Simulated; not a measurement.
# SbRhYb, r2SCAN: a self-consistent calculation at fixed positions

Program: an electronic-structure code (development build), plane waves with its own PAW datasets. The cell is a known structure type with other elements put in, at an estimated volume. It was generated, and needn't be a real material.

## Input

Lengths are in Å, energies in eV and positions fractional. Keys for the starting density, mixing and convergence are left out.

```yaml
crystal:
  lattice:
    - [0.0, 3.17237, 3.17237]
    - [3.17237, 0.0, 3.17237]
    - [3.17237, 3.17237, 0.0]
  atoms:
    - { symbol: Sb, position: [0.0, 0.0, 0.0] }
    - { symbol: Rh, position: [0.25, 0.25, 0.25] }
    - { symbol: Yb, position: [0.5, 0.5, 0.5] }
kpoints:
  mp_grid: { grid: [5, 5, 5], shift: [0.0, 0.0, 0.0] }
magnetization:
  spin_polarized: false
scf:
  occupations: { method: fermi_dirac }
  lower_state_search: standard
hamiltonian:
  pseudopotentials: { kind: paw }
  xc: r2scan
basis:
  ecutwfc: 500
```

## Result

- Free energy: -26722.7112 eV per cell, -8907.5704 eV per atom (its zero depends on the PAW datasets)
- Energy extrapolated to zero smearing: -26722.6041 eV per cell
- Valence electrons: 56
- k-points at the start of the run: 10
- Spin: not polarised

Electrons near each atom are the smooth valence density's integral over a sphere (radii in Å: Sb 1.40, Rh 1.40, Yb 1.40). The spheres may overlap, only waves up to 11 Å⁻¹ are summed, and the values aren't ionic charges.

| Atom | Electrons |
|---|---|
| Sb 1 | 13.29 |
| Rh 2 | 16.54 |
| Yb 3 | 22.23 |

Long-wave Fourier components of the smooth valence density, as the integral over the cell of the density times exp(-iG·r), in electrons:

| h k l | d, Å | Re | Im |
|---|---|---|---|
| 0 1 0 | 3.663 | -7.93 | -12.5 |
| 1 0 0 | 3.663 | -7.93 | -12.5 |
| 1 1 1 | 3.663 | -7.93 | 12.5 |
| 0 0 1 | 3.663 | -7.93 | -12.5 |
| 0 1 1 | 3.172 | 15.0 | 0.00 |
| 1 0 1 | 3.172 | 15.0 | 0.00 |
| 1 1 0 | 3.172 | 15.0 | 0.00 |
| 1 -1 0 | 2.243 | 27.8 | 0.00 |
| 0 1 -1 | 2.243 | 27.8 | 0.00 |
| 1 0 -1 | 2.243 | 27.8 | 0.00 |
| 1 2 1 | 2.243 | 27.8 | 0.00 |
| 2 1 1 | 2.243 | 27.8 | 0.00 |
| 1 1 2 | 2.243 | 27.8 | 0.00 |
| 1 -1 1 | 1.913 | -5.80 | -6.14 |

This state isn't known to be the ground state.
